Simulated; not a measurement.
# InP, r2SCAN: a self-consistent calculation at fixed positions

Program: an electronic-structure code (development build), plane waves with its own PAW datasets. The cell matches entry 1010146 of the Crystallography Open Database, at 0.993 times its volume per atom.

## Input

Lengths are in Å, energies in eV and positions fractional. Keys for the starting density, mixing and convergence are left out.

```yaml
crystal:
  lattice:
    - [0.0, 2.92375547, 2.92375547]
    - [2.92375547, 0.0, 2.92375547]
    - [2.92375547, 2.92375547, 0.0]
  atoms:
    - { symbol: In, position: [0.0, 0.0, 0.0] }
    - { symbol: P, position: [0.25, 0.25, 0.25] }
kpoints:
  mp_grid: { grid: [5, 5, 5], shift: [0.0, 0.0, 0.0] }
magnetization:
  spin_polarized: false
scf:
  occupations: { method: fermi_dirac, width: 0.0215 }
  lower_state_search: "off"
hamiltonian:
  pseudopotentials: { kind: paw }
  xc: r2scan
basis:
  ecutwfc: 500
```

## Result

- Free energy: -6371.6979 eV per cell, -3185.8490 eV per atom (its zero depends on the PAW datasets)
- Energy extrapolated to zero smearing: -6371.6979 eV per cell
- Valence electrons: 18
- k-points at the start of the run: 10
- Spin: not polarised

Electrons near each atom are the smooth valence density's integral over a sphere (radii in Å: In 1.40, P 1.39). The spheres may overlap, only waves up to 11 Å⁻¹ are summed, and the values aren't ionic charges.

| Atom | Electrons |
|---|---|
| In 1 | 11.57 |
| P 2 | 4.63 |

Long-wave Fourier components of the smooth valence density, as its integral over the cell times exp(-iG·r), in electrons:

| h k l | d, Å | Re | Im |
|---|---|---|---|
| 0 0 1 | 3.376 | 8.29 | -2.31 |
| 0 1 0 | 3.376 | 8.29 | -2.31 |
| 1 0 0 | 3.376 | 8.29 | -2.31 |
| 1 1 1 | 3.376 | 8.29 | 2.31 |
| 0 1 1 | 2.924 | 5.69 | 0.00 |
| 1 0 1 | 2.924 | 5.69 | 0.00 |
| 1 1 0 | 2.924 | 5.69 | 0.00 |
| 0 1 -1 | 2.067 | 5.38 | 0.00 |
| 1 0 -1 | 2.067 | 5.38 | 0.00 |
| 1 1 2 | 2.067 | 5.38 | 0.00 |
| 1 2 1 | 2.067 | 5.38 | 0.00 |
| 1 -1 0 | 2.067 | 5.38 | 0.00 |
| 2 1 1 | 2.067 | 5.38 | 0.00 |
| 1 1 -1 | 1.763 | 3.87 | 0.05 |

This state isn't known to be the ground state.
